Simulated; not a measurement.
# K2Zn2Sb2, r2SCAN: a self-consistent calculation at fixed positions

Program: an electronic-structure code (development build), plane waves with its own PAW datasets. The cell is strained, with displaced atoms. It was generated, and needn't be a real material.

## Input

Lengths are in Å, energies in eV and positions fractional. Keys for the starting density, mixing and convergence are left out.

```yaml
crystal:
  lattice:
    - [4.613814, -0.123787, -0.158288]
    - [-2.414109, 3.93114, 0.151773]
    - [-0.366083, 0.193962, 10.682639]
  atoms:
    - { symbol: K, position: [0.015866, 0.057963, 0.006026] }
    - { symbol: K, position: [0.986273, 0.026474, 0.509325] }
    - { symbol: Zn, position: [0.386154, 0.713513, 0.75411] }
    - { symbol: Zn, position: [0.728808, 0.371845, 0.261948] }
    - { symbol: Sb, position: [0.312037, 0.620998, 0.254104] }
    - { symbol: Sb, position: [0.673191, 0.327914, 0.714434] }
kpoints:
  mp_grid: { grid: [5, 5, 2], shift: [0.0, 0.0, 0.0] }
magnetization:
  spin_polarized: false
scf:
  occupations: { method: fermi_dirac }
  lower_state_search: "off"
hamiltonian:
  pseudopotentials: { kind: paw }
  xc: r2scan
basis:
  ecutwfc: 500
```

## Result

- Free energy: -22736.5226 eV per cell, -3789.4204 eV per atom (its zero depends on the PAW datasets)
- Energy extrapolated to zero smearing: -22736.5170 eV per cell
- Valence electrons: 72
- k-points at the start of the run: 26
- Spin: not polarised

Electrons near each atom are the smooth valence density's integral over a sphere (radii in Å: K 1.40, Zn 1.40, Sb 1.40). The spheres may overlap, only waves up to 11 Å⁻¹ are summed, and the values aren't ionic charges.

| Atom | Electrons |
|---|---|
| K 1 | 7.82 |
| K 2 | 7.85 |
| Zn 3 | 11.24 |
| Zn 4 | 11.32 |
| Sb 5 | 13.29 |
| Sb 6 | 13.24 |

Long-wave Fourier components of the smooth valence density, as the integral over the cell of the density times exp(-iG·r), in electrons:

| h k l | d, Å | Re | Im |
|---|---|---|---|
| 0 0 1 | 10.659 | -4.14 | -0.15 |
| 0 0 2 | 5.330 | -30.5 | -4.02 |
| 1 -1 0 | 4.048 | -8.70 | 5.38 |
| 1 -1 -1 | 3.885 | -1.19 | 2.98 |
| 1 0 0 | 3.865 | -5.33 | 2.63 |
| 0 1 0 | 3.863 | -9.83 | -2.88 |
| 1 -1 1 | 3.691 | 4.33 | 2.10 |
| 1 0 -1 | 3.680 | 4.53 | 2.66 |
| 0 1 1 | 3.672 | 1.81 | 8.65 |
| 0 1 -1 | 3.593 | 1.09 | -5.66 |
| 1 0 1 | 3.588 | -2.20 | -10.0 |
| 0 0 3 | 3.553 | 8.35 | 2.27 |
| 1 -1 -2 | 3.350 | 31.8 | -0.13 |
| 1 0 -2 | 3.189 | 22.7 | -1.90 |

This state isn't known to be the ground state.
